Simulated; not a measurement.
# Rh8B4, a composed functional: a self-consistent calculation at fixed positions

Program: an electronic-structure code (development build), plane waves with its own PAW datasets. The cell is strained, with displaced atoms. It was generated, and needn't be a real material.

## Input

Lengths are in Å, energies in eV and positions fractional. Keys for the starting density, mixing and convergence are left out.

```yaml
crystal:
  lattice:
    - [5.550656, 0.001939, -0.004243]
    - [0.001424, 4.070255, 0.003713]
    - [-0.005825, 0.006941, 7.619552]
  atoms:
    - { symbol: Rh, position: [0.141132, 0.259798, 0.571421] }
    - { symbol: Rh, position: [0.308655, 0.713121, 0.107992] }
    - { symbol: Rh, position: [0.632187, 0.230036, 0.917224] }
    - { symbol: Rh, position: [0.817976, 0.769225, 0.426637] }
    - { symbol: Rh, position: [0.017333, 0.225981, 0.168086] }
    - { symbol: Rh, position: [0.466367, 0.796567, 0.721071] }
    - { symbol: Rh, position: [0.534529, 0.234054, 0.273933] }
    - { symbol: Rh, position: [0.96393, 0.785376, 0.79537] }
    - { symbol: B, position: [0.683717, 0.284189, 0.611994] }
    - { symbol: B, position: [0.765939, 0.763865, 0.122066] }
    - { symbol: B, position: [0.229289, 0.241524, 0.896542] }
    - { symbol: B, position: [0.295732, 0.785374, 0.393708] }
kpoints:
  mp_grid: { grid: [3, 5, 3], shift: [0.0, 0.0, 0.0] }
magnetization:
  spin_polarized: false
scf:
  occupations: { method: fermi_dirac }
  lower_state_search: "off"
hamiltonian:
  pseudopotentials: { kind: paw }
  xc: { exchange: { pbe: 0.87, b88: 0.13 }, correlation: lyp }
basis:
  ecutwfc: 420
```

## Result

- Free energy: -51837.0031 eV per cell, -4319.7503 eV per atom (its zero depends on the PAW datasets)
- Energy extrapolated to zero smearing: -51836.7791 eV per cell
- Valence electrons: 148
- k-points at the start of the run: 23
- Spin: not polarised

Electrons near each atom are the smooth valence density's integral over a sphere (radii in Å: Rh 1.40, B 1.15). The spheres may overlap, only waves up to 11 Å⁻¹ are summed, and the values aren't ionic charges.

| Atom | Electrons |
|---|---|
| Rh 1 | 16.00 |
| Rh 2 | 16.24 |
| Rh 3 | 16.24 |
| Rh 4 | 16.05 |
| Rh 5 | 16.14 |
| Rh 6 | 16.12 |
| Rh 7 | 16.13 |
| Rh 8 | 16.00 |
| B 9 | 2.33 |
| B 10 | 2.39 |
| B 11 | 2.44 |
| B 12 | 2.37 |

Long-wave Fourier components of the smooth valence density, as its integral over the cell times exp(-iG·r), in electrons:

| h k l | d, Å | Re | Im |
|---|---|---|---|
| 0 0 1 | 7.620 | 4.50 | -1.06 |
| 1 0 0 | 5.551 | -0.67 | 0.80 |
| 1 0 -1 | 4.490 | -7.20 | -3.19 |
| 1 0 1 | 4.483 | -9.55 | -2.00 |
| 0 1 0 | 4.070 | 9.64 | -1.00 |
| 0 0 2 | 3.810 | -15.2 | -6.08 |
| 0 1 1 | 3.593 | -17.5 | 0.08 |
| 0 1 -1 | 3.587 | 16.4 | -8.46 |
| 1 1 0 | 3.283 | 0.33 | 6.01 |
| 1 -1 0 | 3.281 | -0.36 | 3.40 |
| 1 0 -2 | 3.143 | 38.8 | 7.83 |
| 1 0 2 | 3.139 | -22.5 | -6.47 |
| 1 -1 -1 | 3.016 | -24.5 | -1.88 |
| 1 1 1 | 3.016 | 28.1 | -0.27 |

This state isn't known to be the ground state.
